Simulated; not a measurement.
# Ba2F2Zn2Sb2, a composed functional: a self-consistent calculation at fixed positions

Program: an electronic-structure code (development build), plane waves with its own PAW datasets. The cell is a known structure type with other elements put in, at an estimated volume, with no exact symmetry. It was generated, and needn't be a real material.

## Input

Lengths are in Å, energies in eV and positions fractional. Keys for the starting density, mixing and convergence are left out.

```yaml
crystal:
  lattice:
    - [4.52132679, -0.0889761, -0.03462252]
    - [-0.0889761, 4.44428157, 0.05745614]
    - [-0.07628292, 0.12659141, 9.81924643]
  atoms:
    - { symbol: Ba, position: [0.789919, 0.765918, 0.368423] }
    - { symbol: Ba, position: [0.212875, 0.222187, 0.613566] }
    - { symbol: F, position: [0.170917, 0.664663, 0.497695] }
    - { symbol: F, position: [0.727978, 0.253385, 0.54228] }
    - { symbol: Zn, position: [0.228012, 0.677348, 0.988847] }
    - { symbol: Zn, position: [0.695286, 0.271533, 0.968199] }
    - { symbol: Sb, position: [0.317334, 0.360196, 0.162862] }
    - { symbol: Sb, position: [0.732816, 0.711852, 0.850214] }
kpoints:
  mp_grid: { grid: [4, 4, 2], shift: [0.0, 0.5, 0.5] }
magnetization:
  spin_polarized: false
scf:
  occupations: { method: fermi_dirac }
  lower_state_search: "off"
hamiltonian:
  pseudopotentials: { kind: paw }
  xc: { exchange: { pbe: 0.33, slater: 0.67 }, correlation: lyp }
basis:
  ecutwfc: 420
```

## Result

- Free energy: -32348.2053 eV per cell, -4043.5257 eV per atom (its zero depends on the PAW datasets)
- Energy extrapolated to zero smearing: -32348.1994 eV per cell
- Valence electrons: 88
- k-points at the start of the run: 16
- Spin: not polarised

Electrons near each atom are the smooth valence density's integral over a sphere (radii in Å: Ba 1.40, F 0.96, Zn 1.40, Sb 1.40). The spheres may overlap, only waves up to 11 Å⁻¹ are summed, and the values aren't ionic charges.

| Atom | Electrons |
|---|---|
| Ba 1 | 7.44 |
| Ba 2 | 7.48 |
| F 3 | 6.77 |
| F 4 | 6.72 |
| Zn 5 | 11.53 |
| Zn 6 | 11.46 |
| Sb 7 | 13.36 |
| Sb 8 | 13.40 |

Long-wave Fourier components of the smooth valence density, as its integral over the cell times exp(-iG·r), in electrons:

| h k l | d, Å | Re | Im |
|---|---|---|---|
| 0 0 1 | 9.816 | 12.4 | 3.39 |
| 0 0 2 | 4.908 | 22.6 | 3.00 |
| 1 0 0 | 4.518 | -3.08 | 1.15 |
| 0 1 0 | 4.441 | -17.7 | 0.51 |
| 1 0 -1 | 4.127 | 4.31 | -1.45 |
| 0 1 1 | 4.085 | -14.2 | 5.84 |
| 1 0 1 | 4.082 | -22.1 | 2.47 |
| 0 1 -1 | 4.008 | -2.73 | -1.37 |
| 1 0 -2 | 3.349 | 26.7 | -3.07 |
| 0 1 2 | 3.335 | -28.8 | 1.28 |
| 1 0 2 | 3.300 | -20.9 | 1.13 |
| 0 0 3 | 3.272 | -7.09 | 13.9 |
| 0 1 -2 | 3.252 | 19.3 | -2.52 |
| 1 -1 0 | 3.231 | -1.06 | -1.08 |

This state isn't known to be the ground state.
